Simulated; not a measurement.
# Zr2Ir2Te2, r2SCAN: a self-consistent calculation at fixed positions

Program: an electronic-structure code (development build), plane waves with its own PAW datasets. The cell is a known structure type with other elements put in, at an estimated volume. It was generated, and needn't be a real material.

## Input

Lengths are in Å, energies in eV and positions fractional. Keys for the starting density, mixing and convergence are left out.

```yaml
crystal:
  lattice:
    - [3.60151, 0.0, 0.0]
    - [0.0, 3.60151, 0.0]
    - [0.0, 0.0, 9.548416]
  atoms:
    - { symbol: Zr, position: [0.0, 0.5, 0.217] }
    - { symbol: Zr, position: [0.5, 0.0, 0.783] }
    - { symbol: Ir, position: [0.0, 0.0, 0.0] }
    - { symbol: Ir, position: [0.5, 0.5, 0.0] }
    - { symbol: Te, position: [0.0, 0.5, 0.645] }
    - { symbol: Te, position: [0.5, 0.0, 0.355] }
kpoints:
  mp_grid: { grid: [5, 5, 2], shift: [0.0, 0.0, 0.5] }
magnetization:
  spin_polarized: false
scf:
  occupations: { method: gaussian, width: 0.2383 }
  lower_state_search: "off"
hamiltonian:
  pseudopotentials: { kind: paw }
  xc: r2scan
basis:
  ecutwfc: 500
```

## Result

- Free energy: -46280.9385 eV per cell, -7713.4897 eV per atom (its zero depends on the PAW datasets)
- Energy extrapolated to zero smearing: -46280.8804 eV per cell
- Valence electrons: 90
- k-points at the start of the run: 6
- Spin: not polarised

Electrons near each atom are the smooth valence density's integral over a sphere (radii in Å: Zr 1.40, Ir 1.40, Te 1.40). The spheres may overlap, only waves up to 11 Å⁻¹ are summed, and the values aren't ionic charges.

| Atom | Electrons |
|---|---|
| Zr 1 | 10.22 |
| Zr 2 | 10.22 |
| Ir 3 | 16.42 |
| Ir 4 | 16.42 |
| Te 5 | 14.36 |
| Te 6 | 14.36 |

Long-wave Fourier components of the smooth valence density, as its integral over the cell times exp(-iG·r), in electrons:

| h k l | d, Å | Re | Im |
|---|---|---|---|
| 0 0 1 | 9.548 | 18.3 | 0.00 |
| 0 0 2 | 4.774 | 4.97 | 0.00 |
| 0 1 1 | 3.370 | 0.00 | -3.36 |
| 0 1 -1 | 3.370 | 0.00 | 3.36 |
| 1 0 1 | 3.370 | 0.00 | 3.36 |
| 1 0 -1 | 3.370 | 0.00 | -3.36 |
| 0 0 3 | 3.183 | 31.8 | 0.00 |
| 0 1 2 | 2.875 | 0.00 | 22.2 |
| 0 1 -2 | 2.875 | 0.00 | -22.2 |
| 1 0 2 | 2.875 | 0.00 | -22.2 |
| 1 0 -2 | 2.875 | 0.00 | 22.2 |
| 1 1 0 | 2.547 | -8.89 | 0.00 |
| 1 -1 0 | 2.547 | -8.89 | 0.00 |
| 1 1 1 | 2.461 | 23.4 | 0.00 |

This state isn't known to be the ground state.
